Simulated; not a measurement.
# Gd4Rb2Cu2Se8, a composed functional: a self-consistent calculation at fixed positions

Program: an electronic-structure code (development build), plane waves with its own PAW datasets. The cell is a known structure type with other elements put in, at an estimated volume. It was generated, and needn't be a real material.

## Input

Lengths are in Å, energies in eV and positions fractional. Keys for the starting density, mixing and convergence are left out.

```yaml
crystal:
  lattice:
    - [4.087207, 0.0, 0.0]
    - [2.043603, -6.998945, 0.0]
    - [0.0, 0.0, -14.105202]
  atoms:
    - { symbol: Gd, position: [0.36584, 0.26832, 0.93801] }
    - { symbol: Gd, position: [0.63416, 0.73168, 0.43801] }
    - { symbol: Gd, position: [0.63416, 0.73168, 0.06199] }
    - { symbol: Gd, position: [0.36584, 0.26832, 0.56199] }
    - { symbol: Rb, position: [0.10763, 0.78474, 0.75] }
    - { symbol: Rb, position: [0.89237, 0.21526, 0.25] }
    - { symbol: Cu, position: [0.83481, 0.33038, 0.75] }
    - { symbol: Cu, position: [0.16519, 0.66962, 0.25] }
    - { symbol: Se, position: [0.42618, 0.14764, 0.75] }
    - { symbol: Se, position: [0.57382, 0.85236, 0.25] }
    - { symbol: Se, position: [0.26137, 0.47726, 0.39046] }
    - { symbol: Se, position: [0.73863, 0.52274, 0.89046] }
    - { symbol: Se, position: [0.73863, 0.52274, 0.60954] }
    - { symbol: Se, position: [0.26137, 0.47726, 0.10954] }
    - { symbol: Se, position: [0.0, 0.0, 0.0] }
    - { symbol: Se, position: [0.0, 0.0, 0.5] }
kpoints:
  mp_grid: { grid: [5, 3, 2], shift: [0.5, 0.5, 0.5] }
magnetization:
  spin_polarized: false
scf:
  occupations: { method: fermi_dirac }
  lower_state_search: "off"
hamiltonian:
  pseudopotentials: { kind: paw }
  xc:
    exchange: { pbe: { weight: 1.0, kappa: 0.505, mu: 0.1798 } }
    correlation: pbesol
total_charge: -1
basis:
  ecutwfc: 420
```

## Result

- Free energy: -100456.0528 eV per cell, -6278.5033 eV per atom (its zero depends on the PAW datasets)
- Energy extrapolated to zero smearing: -100454.3632 eV per cell
- Valence electrons: 257
- k-points at the start of the run: 8
- Spin: not polarised

Electrons near each atom are the smooth valence density's integral over a sphere (radii in Å: Gd 1.40, Rb 1.40, Cu 1.40, Se 1.40). The spheres may overlap, only waves up to 11 Å⁻¹ are summed, and the values aren't ionic charges.

| Atom | Electrons |
|---|---|
| Gd 1 | 15.92 |
| Gd 2 | 15.92 |
| Gd 3 | 15.92 |
| Gd 4 | 15.92 |
| Rb 5 | 7.50 |
| Rb 6 | 7.50 |
| Cu 7 | 18.74 |
| Cu 8 | 18.74 |
| Se 9 | 15.24 |
| Se 10 | 15.24 |
| Se 11 | 15.23 |
| Se 12 | 15.23 |
| Se 13 | 15.23 |
| Se 14 | 15.23 |
| Se 15 | 15.13 |
| Se 16 | 15.13 |

Long-wave Fourier components of the smooth valence density, as its integral over the cell times exp(-iG·r), in electrons:

| h k l | d, Å | Re | Im |
|---|---|---|---|
| 0 0 2 | 7.053 | 5.82 | 0.00 |
| 0 1 0 | 6.999 | -32.7 | 0.00 |
| 0 1 1 | 6.270 | 58.2 | 0.00 |
| 0 1 -1 | 6.270 | -58.2 | 0.00 |
| 0 1 2 | 4.968 | 9.49 | 0.00 |
| 0 1 -2 | 4.968 | 9.49 | 0.00 |
| 1 0 0 | 3.923 | -9.77 | 0.00 |
| 1 1 0 | 3.923 | -9.77 | 0.00 |
| 0 1 3 | 3.903 | 2.46 | 0.00 |
| 0 1 -3 | 3.903 | -2.46 | 0.00 |
| 1 1 1 | 3.780 | 27.0 | 0.00 |
| 1 1 -1 | 3.780 | -27.0 | 0.00 |
| 1 0 1 | 3.780 | -27.0 | 0.00 |
| 1 0 -1 | 3.780 | 27.0 | 0.00 |

This state isn't known to be the ground state.
